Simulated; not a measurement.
# Co2O4H2, r2SCAN +U: a self-consistent calculation at fixed positions

Program: an electronic-structure code (development build), plane waves with its own PAW datasets. The cell matches entry 9009884 of the Crystallography Open Database, at 1.024 times its volume per atom.

## Input

Lengths are in Å, energies in eV and positions fractional. Keys for the starting density, mixing and convergence are left out.

```yaml
crystal:
  lattice:
    - [5.746716, 0.0, 0.0]
    - [-1.436679, 2.488402, 0.0]
    - [-1.436679, 0.829464, 4.417704]
  atoms:
    - { symbol: Co, position: [0.0, 0.0, 0.0], spin: 3.0 }
    - { symbol: Co, position: [0.5, 0.0, 0.0], spin: -3.0 }
    - { symbol: O, position: [0.20255, 0.5949, 0.2153] }
    - { symbol: O, position: [0.70255, 0.5949, 0.2153] }
    - { symbol: O, position: [0.29745, 0.4051, 0.7847] }
    - { symbol: O, position: [0.79745, 0.4051, 0.7847] }
    - { symbol: H, position: [0.25, 0.5, 0.5] }
    - { symbol: H, position: [0.75, 0.5, 0.5] }
kpoints:
  mp_grid: { grid: [4, 7, 4], shift: [0.5, 0.0, 0.0] }
magnetization:
  spin_polarized: true
scf:
  occupations: { method: fermi_dirac, width: 0.1095 }
hamiltonian:
  pseudopotentials: { kind: paw }
  xc: r2scan
  hubbard:
    projectors: all-electron-ortho-atomic
    sites: [{ species: Co, l: d, u_eff: 3.03 }]
    double_counting: amf
basis:
  ecutwfc: 500
```

## Result

- Free energy: -12571.9999 eV per cell, -1571.5000 eV per atom (its zero depends on the PAW datasets)
- Energy extrapolated to zero smearing: -12571.9999 eV per cell
- Valence electrons: 60
- k-points at the start of the run: 56
- Spin: collinear, with every site's spin moment under 0.01 μB

Electrons near each atom are the smooth valence density's integral over a sphere (radii in Å: Co 1.39, O 0.95, H 0.66). The spheres may overlap, only waves up to 11 Å⁻¹ are summed, and the values aren't ionic charges.

| Atom | Electrons |
|---|---|
| Co 1 | 17.75 |
| Co 2 | 17.75 |
| O 3 | 5.83 |
| O 4 | 5.83 |
| O 5 | 5.83 |
| O 6 | 5.83 |
| H 7 | 0.72 |
| H 8 | 0.72 |

Long-wave Fourier components of the smooth valence density, as its integral over the cell times exp(-iG·r), in electrons:

| h k l | d, Å | Re | Im |
|---|---|---|---|
| 0 0 1 | 4.418 | 31.9 | 0.00 |
| 0 1 0 | 2.446 | 8.65 | 0.00 |
| 2 -1 -1 | 2.446 | 8.65 | 0.00 |
| 2 0 0 | 2.446 | 8.65 | 0.00 |
| 2 0 -1 | 2.330 | 27.6 | 0.00 |
| 2 -1 0 | 2.330 | 27.6 | 0.00 |
| 0 1 1 | 2.330 | 27.6 | 0.00 |
| 0 0 2 | 2.209 | 8.78 | 0.00 |
| 0 1 -1 | 1.990 | 10.8 | 0.00 |
| 2 -1 -2 | 1.990 | 10.8 | 0.00 |
| 2 0 1 | 1.990 | 10.8 | 0.00 |
| 2 0 -2 | 1.814 | 27.2 | 0.00 |
| 2 -1 1 | 1.814 | 27.2 | 0.00 |
| 0 1 2 | 1.814 | 27.2 | 0.00 |

This state isn't known to be the ground state.
